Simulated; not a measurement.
# Ag2Sm2, PBE: a self-consistent calculation at fixed positions

Program: an electronic-structure code (development build), plane waves with its own PAW datasets. The cell matches entry 1509544 of the Crystallography Open Database, at 1.033 times its volume per atom.

## Input

Lengths are in Å, energies in eV and positions fractional. Keys for the starting density, mixing and convergence are left out.

```yaml
crystal:
  lattice:
    - [3.7134741, 0.0, 3.7134741]
    - [0.0, 3.7134741, 0.0]
    - [3.7134741, 0.0, -3.7134741]
  atoms:
    - { symbol: Ag, position: [0.0, 0.0, 0.0] }
    - { symbol: Ag, position: [0.5, 0.0, 0.5] }
    - { symbol: Sm, position: [0.0, 0.5, 0.5] }
    - { symbol: Sm, position: [0.5, 0.5, 0.0] }
kpoints:
  mp_grid: { grid: [4, 5, 4], shift: [0.0, 0.0, 0.0] }
magnetization:
  spin_polarized: true
scf:
  occupations: { method: fermi_dirac }
hamiltonian:
  pseudopotentials: { kind: paw }
  xc: pbe
basis:
  ecutwfc: 420
```

## Result

- Free energy: -31671.5096 eV per cell, -7917.8774 eV per atom (its zero depends on the PAW datasets)
- Energy extrapolated to zero smearing: -31671.2695 eV per cell
- Valence electrons: 70
- k-points at the start of the run: 18
- Spin: collinear
- Total spin moment of the cell: about 12.1 μB

Electrons near each atom are the smooth valence density's integral over a sphere (radii in Å: Ag 1.40, Sm 1.40). The spheres may overlap, only waves up to 11 Å⁻¹ are summed, and the values aren't ionic charges. The spin moments are the program's own, from other spheres that don't overlap.

| Atom | Electrons | Spin moment, μB |
|---|---|---|
| Ag 1 | 18.10 | 0.05 |
| Ag 2 | 18.10 | 0.05 |
| Sm 3 | 13.75 | 5.71 |
| Sm 4 | 13.75 | 5.71 |

Long-wave Fourier components of the smooth valence density, as its integral over the cell times exp(-iG·r), in electrons:

| h k l | d, Å | Re | Im |
|---|---|---|---|
| 0 1 0 | 3.713 | 8.07 | 0.00 |
| 1 0 1 | 3.713 | 8.06 | 0.00 |
| 1 0 -1 | 3.713 | 8.06 | 0.00 |
| 0 0 2 | 2.626 | 37.8 | 0.00 |
| 1 1 1 | 2.626 | 37.9 | 0.00 |
| 1 1 -1 | 2.626 | 37.9 | 0.00 |
| 1 -1 1 | 2.626 | 37.9 | 0.00 |
| 1 -1 -1 | 2.626 | 37.9 | 0.00 |
| 2 0 0 | 2.626 | 37.8 | 0.00 |
| 0 1 2 | 2.144 | 6.33 | 0.00 |
| 0 1 -2 | 2.144 | 6.33 | 0.00 |
| 2 1 0 | 2.144 | 6.33 | 0.00 |
| 2 -1 0 | 2.144 | 6.33 | 0.00 |
| 0 2 0 | 1.857 | 23.9 | 0.00 |

This state isn't known to be the ground state. An open f shell has many self-consistent states, and a run often ends in a higher one.
